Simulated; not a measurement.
# Pb2Li6, a composed functional: a self-consistent calculation at fixed positions

Program: an electronic-structure code (development build), plane waves with its own PAW datasets. The cell is strained, with displaced atoms. It was generated, and needn't be a real material.

## Input

Lengths are in Å, energies in eV and positions fractional. Keys for the starting density, mixing and convergence are left out.

```yaml
crystal:
  lattice:
    - [-3.349749, 0.163947, 3.36124]
    - [3.270174, -0.131626, 3.281666]
    - [-0.295572, 6.669122, 0.032321]
  atoms:
    - { symbol: Pb, position: [0.002035, 0.974089, 0.014177] }
    - { symbol: Pb, position: [0.504355, 0.452917, 0.46677] }
    - { symbol: Li, position: [0.955159, 0.99415, 0.462307] }
    - { symbol: Li, position: [0.476374, 0.471374, 0.987384] }
    - { symbol: Li, position: [0.99999, 0.469279, 0.257859] }
    - { symbol: Li, position: [0.477441, 0.022345, 0.744752] }
    - { symbol: Li, position: [0.009508, 0.461354, 0.735053] }
    - { symbol: Li, position: [0.438773, 0.972208, 0.269808] }
kpoints:
  mp_grid: { grid: [4, 4, 3], shift: [0.0, 0.5, 0.0] }
magnetization:
  spin_polarized: false
scf:
  occupations: { method: methfessel_paxton, width: 0.019 }
  lower_state_search: "off"
hamiltonian:
  pseudopotentials: { kind: paw }
  xc: { exchange: r2scan, correlation: pbesol }
basis:
  ecutwfc: 500
```

## Result

- Free energy: -25106.5243 eV per cell, -3138.3155 eV per atom (its zero depends on the PAW datasets)
- Energy extrapolated to zero smearing: -25106.5242 eV per cell
- Valence electrons: 46
- k-points at the start of the run: 24
- Spin: not polarised

Electrons near each atom are the smooth valence density's integral over a sphere (radii in Å: Pb 1.40, Li 1.40). The spheres may overlap, only waves up to 11 Å⁻¹ are summed, and the values aren't ionic charges.

| Atom | Electrons |
|---|---|
| Pb 1 | 12.14 |
| Pb 2 | 12.19 |
| Li 3 | 2.57 |
| Li 4 | 2.49 |
| Li 5 | 2.83 |
| Li 6 | 2.66 |
| Li 7 | 2.63 |
| Li 8 | 2.84 |

Long-wave Fourier components of the smooth valence density, as its integral over the cell times exp(-iG·r), in electrons:

| h k l | d, Å | Re | Im |
|---|---|---|---|
| 0 0 1 | 6.649 | -0.53 | -4.04 |
| 1 0 0 | 4.737 | 0.13 | -0.90 |
| 0 1 0 | 4.627 | 0.40 | -2.64 |
| 1 0 1 | 3.991 | 14.9 | -0.82 |
| 0 1 -1 | 3.903 | 13.8 | 3.40 |
| 1 0 -1 | 3.737 | 14.4 | -1.41 |
| 0 1 1 | 3.701 | 13.9 | 4.12 |
| 0 0 2 | 3.325 | 11.7 | 3.31 |
| 1 1 0 | 3.321 | 12.4 | 2.89 |
| 1 -1 0 | 3.300 | 12.2 | -3.65 |
| 1 -1 1 | 3.066 | 0.49 | -1.81 |
| 1 1 1 | 2.981 | 0.45 | -3.31 |
| 1 1 -1 | 2.961 | 1.26 | 2.06 |
| 1 -1 -1 | 2.857 | 1.55 | 2.69 |

This state isn't known to be the ground state.
